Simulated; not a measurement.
# MnCl6K2, a composed functional: a self-consistent calculation at fixed positions

Program: an electronic-structure code (development build), plane waves with its own PAW datasets. The cell is a known structure type with other elements put in, at an estimated volume. It was generated, and needn't be a real material.

## Input

Lengths are in Å, energies in eV and positions fractional. Keys for the starting density, mixing and convergence are left out.

```yaml
crystal:
  lattice:
    - [0.0, 4.908581, 4.908581]
    - [4.908581, 0.0, 4.908581]
    - [4.908581, 4.908581, 0.0]
  atoms:
    - { symbol: Mn, position: [0.0, 0.0, 0.0] }
    - { symbol: Cl, position: [0.765, 0.235, 0.235] }
    - { symbol: Cl, position: [0.235, 0.765, 0.235] }
    - { symbol: Cl, position: [0.235, 0.765, 0.765] }
    - { symbol: Cl, position: [0.765, 0.235, 0.765] }
    - { symbol: Cl, position: [0.235, 0.235, 0.765] }
    - { symbol: Cl, position: [0.765, 0.765, 0.235] }
    - { symbol: K, position: [0.25, 0.25, 0.25] }
    - { symbol: K, position: [0.75, 0.75, 0.75] }
kpoints:
  mp_grid: { grid: [3, 3, 3], shift: [0.0, 0.0, 0.0] }
magnetization:
  spin_polarized: false
scf:
  occupations: { method: fermi_dirac }
  lower_state_search: "off"
hamiltonian:
  pseudopotentials: { kind: paw }
  xc: { exchange: { rpw86: 0.17, rpbe: 0.83 }, correlation: pbe }
basis:
  ecutwfc: 420
```

## Result

- Free energy: -13518.2150 eV per cell, -1502.0239 eV per atom (its zero depends on the PAW datasets)
- Energy extrapolated to zero smearing: -13518.0298 eV per cell
- Valence electrons: 75
- k-points at the start of the run: 4
- Spin: not polarised

Electrons near each atom are the smooth valence density's integral over a sphere (radii in Å: Mn 1.40, Cl 1.28, K 1.40). The spheres may overlap, only waves up to 11 Å⁻¹ are summed, and the values aren't ionic charges.

| Atom | Electrons |
|---|---|
| Mn 1 | 14.64 |
| Cl 2 | 6.21 |
| Cl 3 | 6.21 |
| Cl 4 | 6.21 |
| Cl 5 | 6.21 |
| Cl 6 | 6.21 |
| Cl 7 | 6.21 |
| K 8 | 7.79 |
| K 9 | 7.79 |

Long-wave Fourier components of the smooth valence density, as its integral over the cell times exp(-iG·r), in electrons:

| h k l | d, Å | Re | Im |
|---|---|---|---|
| 0 0 1 | 5.668 | 16.4 | 0.00 |
| 0 1 0 | 5.668 | 16.4 | 0.00 |
| 1 0 0 | 5.668 | 16.4 | 0.00 |
| 1 1 1 | 5.668 | 16.4 | 0.00 |
| 0 1 1 | 4.909 | 9.99 | 0.00 |
| 1 0 1 | 4.909 | 9.99 | 0.00 |
| 1 1 0 | 4.909 | 9.99 | 0.00 |
| 0 1 -1 | 3.471 | 14.2 | 0.00 |
| 1 0 -1 | 3.471 | 14.2 | 0.00 |
| 1 1 2 | 3.471 | 14.2 | 0.00 |
| 1 2 1 | 3.471 | 14.2 | 0.00 |
| 1 -1 0 | 3.471 | 14.2 | 0.00 |
| 2 1 1 | 3.471 | 14.2 | 0.00 |
| 0 1 2 | 2.960 | 9.52 | 0.00 |

This state isn't known to be the ground state.
